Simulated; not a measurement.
# ScRu3, PBE: a self-consistent calculation at fixed positions

Program: an electronic-structure code (development build), plane waves with its own PAW datasets. The cell is a known structure type with other elements put in, then strained and with its atoms displaced. It was generated, and needn't be a real material.

## Input

Lengths are in Å, energies in eV and positions fractional. Keys for the starting density, mixing and convergence are left out.

```yaml
crystal:
  lattice:
    - [3.899361, -0.032052, 0.029296]
    - [-0.032052, 3.867115, 0.025933]
    - [0.029296, 0.025933, 3.828278]
  atoms:
    - { symbol: Sc, position: [0.013508, 0.992737, 0.019497] }
    - { symbol: Ru, position: [0.993202, 0.484985, 0.50611] }
    - { symbol: Ru, position: [0.51528, 0.014578, 0.503233] }
    - { symbol: Ru, position: [0.502933, 0.488747, 0.003196] }
kpoints:
  mp_grid: { grid: [5, 5, 5], shift: [0.0, 0.5, 0.5] }
magnetization:
  spin_polarized: false
scf:
  occupations: { method: fermi_dirac, width: 0.0582 }
  lower_state_search: "off"
hamiltonian:
  pseudopotentials: { kind: paw }
  xc: pbe
basis:
  ecutwfc: 420
```

## Result

- Free energy: -19771.8235 eV per cell, -4942.9559 eV per atom (its zero depends on the PAW datasets)
- Energy extrapolated to zero smearing: -19771.7891 eV per cell
- Valence electrons: 59
- k-points at the start of the run: 63
- Spin: not polarised

Electrons near each atom are the smooth valence density's integral over a sphere (radii in Å: Sc 1.40, Ru 1.40). The spheres may overlap, only waves up to 11 Å⁻¹ are summed, and the values aren't ionic charges.

| Atom | Electrons |
|---|---|
| Sc 1 | 10.15 |
| Ru 2 | 15.36 |
| Ru 3 | 15.36 |
| Ru 4 | 15.35 |

Long-wave Fourier components of the smooth valence density, as its integral over the cell times exp(-iG·r), in electrons:

| h k l | d, Å | Re | Im |
|---|---|---|---|
| 1 0 0 | 3.899 | -3.94 | 1.18 |
| 0 1 0 | 3.866 | -3.91 | -2.65 |
| 0 0 1 | 3.828 | -3.96 | -0.50 |
| 1 -1 0 | 2.768 | -3.08 | -1.08 |
| 1 0 1 | 2.752 | -3.17 | -1.96 |
| 0 1 1 | 2.739 | -2.92 | 0.59 |
| 1 1 0 | 2.723 | -2.73 | 0.67 |
| 1 0 -1 | 2.711 | -2.94 | -1.17 |
| 0 1 -1 | 2.702 | -3.01 | 1.97 |
| 1 -1 1 | 2.244 | 25.2 | -2.73 |
| 1 -1 -1 | 2.242 | 25.3 | -0.50 |
| 1 1 1 | 2.240 | 25.1 | -1.28 |
| 1 1 -1 | 2.198 | 24.4 | 0.92 |
| 2 0 0 | 1.949 | 20.2 | -1.42 |

This state isn't known to be the ground state.
